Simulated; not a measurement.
# V2F6Na2, PBE +U: a self-consistent calculation at fixed positions

Program: an electronic-structure code (development build), plane waves with its own PAW datasets. The cell is a known structure type with other elements put in, at an estimated volume. It was generated, and needn't be a real material.

## Input

Lengths are in Å, energies in eV and positions fractional. Keys for the starting density, mixing and convergence are left out.

```yaml
crystal:
  lattice:
    - [4.27973489, 0.0, 0.0]
    - [0.0, 4.27973489, 0.0]
    - [0.0, 0.0, 8.55946977]
  atoms:
    - { symbol: V, position: [0.0, 0.0, 0.0], spin: 3.0 }
    - { symbol: V, position: [0.0, 0.0, 0.5], spin: -3.0 }
    - { symbol: F, position: [0.5, 0.0, 0.0] }
    - { symbol: F, position: [0.5, 0.0, 0.5] }
    - { symbol: F, position: [0.0, 0.5, 0.0] }
    - { symbol: F, position: [0.0, 0.5, 0.5] }
    - { symbol: F, position: [0.0, 0.0, 0.25] }
    - { symbol: F, position: [0.0, 0.0, 0.75] }
    - { symbol: Na, position: [0.5, 0.5, 0.25] }
    - { symbol: Na, position: [0.5, 0.5, 0.75] }
kpoints:
  mp_grid: { grid: [4, 4, 2], shift: [0.5, 0.5, 0.5] }
magnetization:
  spin_polarized: true
scf:
  occupations: { method: fermi_dirac }
hamiltonian:
  pseudopotentials: { kind: paw }
  xc: pbe
  hubbard:
    projectors: all-electron-ortho-atomic
    sites: [{ species: V, l: d, u_eff: 2.08 }]
basis:
  ecutwfc: 420
```

## Result

- Free energy: -13654.7815 eV per cell, -1365.4782 eV per atom (its zero depends on the PAW datasets)
- Energy extrapolated to zero smearing: -13654.7812 eV per cell
- Valence electrons: 86
- k-points at the start of the run: 3
- Spin: collinear
- Total spin moment of the cell: about 0.0 μB

Electrons near each atom are the smooth valence density's integral over a sphere (radii in Å: V 1.40, F 0.96, Na 1.40). The spheres may overlap, only waves up to 11 Å⁻¹ are summed, and the values aren't ionic charges. The spin moments are the program's own, from other spheres that don't overlap.

| Atom | Electrons | Spin moment, μB |
|---|---|---|
| V 1 | 11.99 | 2.30 |
| V 2 | 11.99 | -2.30 |
| F 3 | 6.70 | 0.02 |
| F 4 | 6.70 | -0.02 |
| F 5 | 6.70 | 0.02 |
| F 6 | 6.70 | -0.02 |
| F 7 | 6.70 | 0.00 |
| F 8 | 6.70 | 0.00 |
| Na 9 | 8.05 | 0.00 |
| Na 10 | 8.05 | 0.00 |

Long-wave Fourier components of the smooth valence density, as its integral over the cell times exp(-iG·r), in electrons:

| h k l | d, Å | Re | Im |
|---|---|---|---|
| 0 1 0 | 4.280 | 18.0 | 0.00 |
| 1 0 0 | 4.280 | 18.0 | 0.00 |
| 0 0 2 | 4.280 | 18.0 | 0.00 |
| 1 1 0 | 3.026 | 19.0 | 0.00 |
| 1 -1 0 | 3.026 | 19.0 | 0.00 |
| 0 1 2 | 3.026 | 19.0 | 0.00 |
| 0 1 -2 | 3.026 | 19.0 | 0.00 |
| 1 0 2 | 3.026 | 19.0 | 0.00 |
| 1 0 -2 | 3.026 | 19.0 | 0.00 |
| 1 1 2 | 2.471 | -26.8 | 0.00 |
| 1 1 -2 | 2.471 | -26.8 | 0.00 |
| 1 -1 2 | 2.471 | -26.8 | 0.00 |
| 1 -1 -2 | 2.471 | -26.8 | 0.00 |
| 0 2 0 | 2.140 | 49.5 | 0.00 |

This state isn't known to be the ground state.
